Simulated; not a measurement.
# P6Zn6Pr2, PBE: a self-consistent calculation at fixed positions

Program: an electronic-structure code (development build), plane waves with its own PAW datasets. The cell is strained, with displaced atoms. It was generated, and needn't be a real material.

## Input

Lengths are in Å, energies in eV and positions fractional. Keys for the starting density, mixing and convergence are left out.

```yaml
crystal:
  lattice:
    - [2.078338, 3.384586, 0.023965]
    - [-2.080779, 3.385996, -0.04159]
    - [0.323749, -0.050256, 20.834641]
  atoms:
    - { symbol: P, position: [0.353593, 0.33687, 0.582942] }
    - { symbol: P, position: [0.664946, 0.646919, 0.094551] }
    - { symbol: P, position: [0.373171, 0.310747, 0.909829] }
    - { symbol: P, position: [0.648577, 0.667955, 0.415935] }
    - { symbol: Zn, position: [0.281102, 0.334756, 0.125931] }
    - { symbol: Zn, position: [0.682315, 0.676665, 0.632972] }
    - { symbol: Zn, position: [0.261321, 0.368774, 0.368448] }
    - { symbol: Zn, position: [0.646429, 0.674525, 0.86783] }
    - { symbol: Zn, position: [0.348318, 0.330311, 0.748771] }
    - { symbol: Zn, position: [0.655397, 0.639977, 0.248622] }
    - { symbol: P, position: [0.340474, 0.331167, 0.242363] }
    - { symbol: P, position: [0.678738, 0.651099, 0.749686] }
    - { symbol: Pr, position: [0.017743, 0.986098, 0.000676] }
    - { symbol: Pr, position: [0.032752, 0.969246, 0.500737] }
kpoints:
  mp_grid: { grid: [5, 5, 1], shift: [0.5, 0.5, 0.5] }
magnetization:
  spin_polarized: false
scf:
  occupations: { method: fermi_dirac }
  lower_state_search: "off"
hamiltonian:
  pseudopotentials: { kind: paw }
  xc: pbe
basis:
  ecutwfc: 420
```

## Result

- Free energy: -38323.9466 eV per cell, -2737.4248 eV per atom (its zero depends on the PAW datasets)
- Energy extrapolated to zero smearing: -38323.4704 eV per cell
- Valence electrons: 128
- k-points at the start of the run: 13
- Spin: not polarised

Electrons near each atom are the smooth valence density's integral over a sphere (radii in Å: P 1.39, Zn 1.40, Pr 1.40). The spheres may overlap, only waves up to 11 Å⁻¹ are summed, and the values aren't ionic charges.

| Atom | Electrons |
|---|---|
| P 1 | 4.57 |
| P 2 | 4.59 |
| P 3 | 4.56 |
| P 4 | 4.56 |
| Zn 5 | 11.40 |
| Zn 6 | 11.18 |
| Zn 7 | 11.15 |
| Zn 8 | 11.28 |
| Zn 9 | 11.41 |
| Zn 10 | 11.45 |
| P 11 | 4.74 |
| P 12 | 4.74 |
| Pr 13 | 10.38 |
| Pr 14 | 10.44 |

Long-wave Fourier components of the smooth valence density, as its integral over the cell times exp(-iG·r), in electrons:

| h k l | d, Å | Re | Im |
|---|---|---|---|
| 0 0 1 | 20.827 | 0.30 | 0.25 |
| 0 0 2 | 10.413 | -3.49 | -1.15 |
| 0 0 3 | 6.942 | -1.17 | -1.17 |
| 0 0 4 | 5.207 | -2.69 | 0.04 |
| 0 0 5 | 4.165 | -1.47 | -0.82 |
| 0 1 0 | 3.544 | -23.3 | 2.25 |
| 1 0 0 | 3.542 | -16.9 | -3.99 |
| 0 1 -1 | 3.511 | 8.20 | -5.29 |
| 1 0 1 | 3.506 | -11.6 | -5.13 |
| 1 0 -1 | 3.478 | 7.77 | 5.37 |
| 0 1 1 | 3.477 | -6.17 | 1.20 |
| 0 0 6 | 3.471 | -11.1 | -1.52 |
| 0 1 -2 | 3.385 | 25.6 | 2.66 |
| 1 1 0 | 3.385 | -21.3 | -3.24 |

This state isn't known to be the ground state.
